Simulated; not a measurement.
# Pt5Sr, a composed functional: a self-consistent calculation at fixed positions

Program: an electronic-structure code (development build), plane waves with its own PAW datasets. The cell matches entry 1523823 of the Crystallography Open Database, at 1.042 times its volume per atom.

## Input

Lengths are in Å, energies in eV and positions fractional. Keys for the starting density, mixing and convergence are left out.

```yaml
crystal:
  lattice:
    - [5.470954, 0.0, 0.0]
    - [-2.735477, 4.737986, 0.0]
    - [0.0, 0.0, 4.423799]
  atoms:
    - { symbol: Pt, position: [0.5, 0.0, 0.5] }
    - { symbol: Pt, position: [0.5, 0.5, 0.5] }
    - { symbol: Pt, position: [0.0, 0.5, 0.5] }
    - { symbol: Pt, position: [0.3333, 0.6667, 0.0] }
    - { symbol: Pt, position: [0.6666, 0.3333, 0.0] }
    - { symbol: Sr, position: [0.0, 0.0, 0.0] }
kpoints:
  mp_grid: { grid: [2, 2, 2], shift: [0, 0, 0] }
magnetization:
  spin_polarized: false
scf:
  occupations: { method: fermi_dirac }
hamiltonian:
  pseudopotentials: { kind: paw }
  xc: { preset: r2scan0, exx: 0.311 }
basis:
  ecutwfc: 500
```

## Result

The hybrid ran on the mesh above. Its free energy and density were then corrected to a 4×4×4 mesh, by adding the change that an r2SCAN run showed between the two meshes.

- Free energy: -66220.3161 eV per cell, -11036.7194 eV per atom (its zero depends on the PAW datasets)
- Valence electrons: 100
- k-points at the start of the run: 6
- Spin: not polarised

Electrons near each atom are the smooth valence density's integral over a sphere (radii in Å: Pt 1.40, Sr 1.40). The spheres may overlap, only waves up to 11 Å⁻¹ are summed, and the values aren't ionic charges.

| Atom | Electrons |
|---|---|
| Pt 1 | 17.05 |
| Pt 2 | 17.08 |
| Pt 3 | 17.08 |
| Pt 4 | 17.07 |
| Pt 5 | 17.07 |
| Sr 6 | 8.02 |

Long-wave Fourier components of the smooth valence density, as its integral over the cell times exp(-iG·r), in electrons:

| h k l | d, Å | Re | Im |
|---|---|---|---|
| 0 1 0 | 4.738 | -22.3 | 0.00 |
| 1 0 0 | 4.738 | -22.2 | 0.00 |
| 1 -1 0 | 4.738 | -22.2 | 0.00 |
| 0 0 1 | 4.424 | -7.38 | 0.00 |
| 0 1 1 | 3.233 | 5.01 | 0.00 |
| 0 1 -1 | 3.233 | 5.01 | 0.00 |
| 1 0 1 | 3.233 | 4.94 | 0.00 |
| 1 0 -1 | 3.233 | 4.94 | 0.00 |
| 1 -1 1 | 3.233 | 4.94 | 0.00 |
| 1 -1 -1 | 3.233 | 4.94 | 0.00 |
| 1 1 0 | 2.736 | 13.8 | 0.01 |
| 1 -2 0 | 2.736 | 13.8 | 0.01 |
| 2 -1 0 | 2.736 | 13.8 | 0.01 |
| 0 2 0 | 2.369 | 19.8 | 0.00 |

This state isn't known to be the ground state.
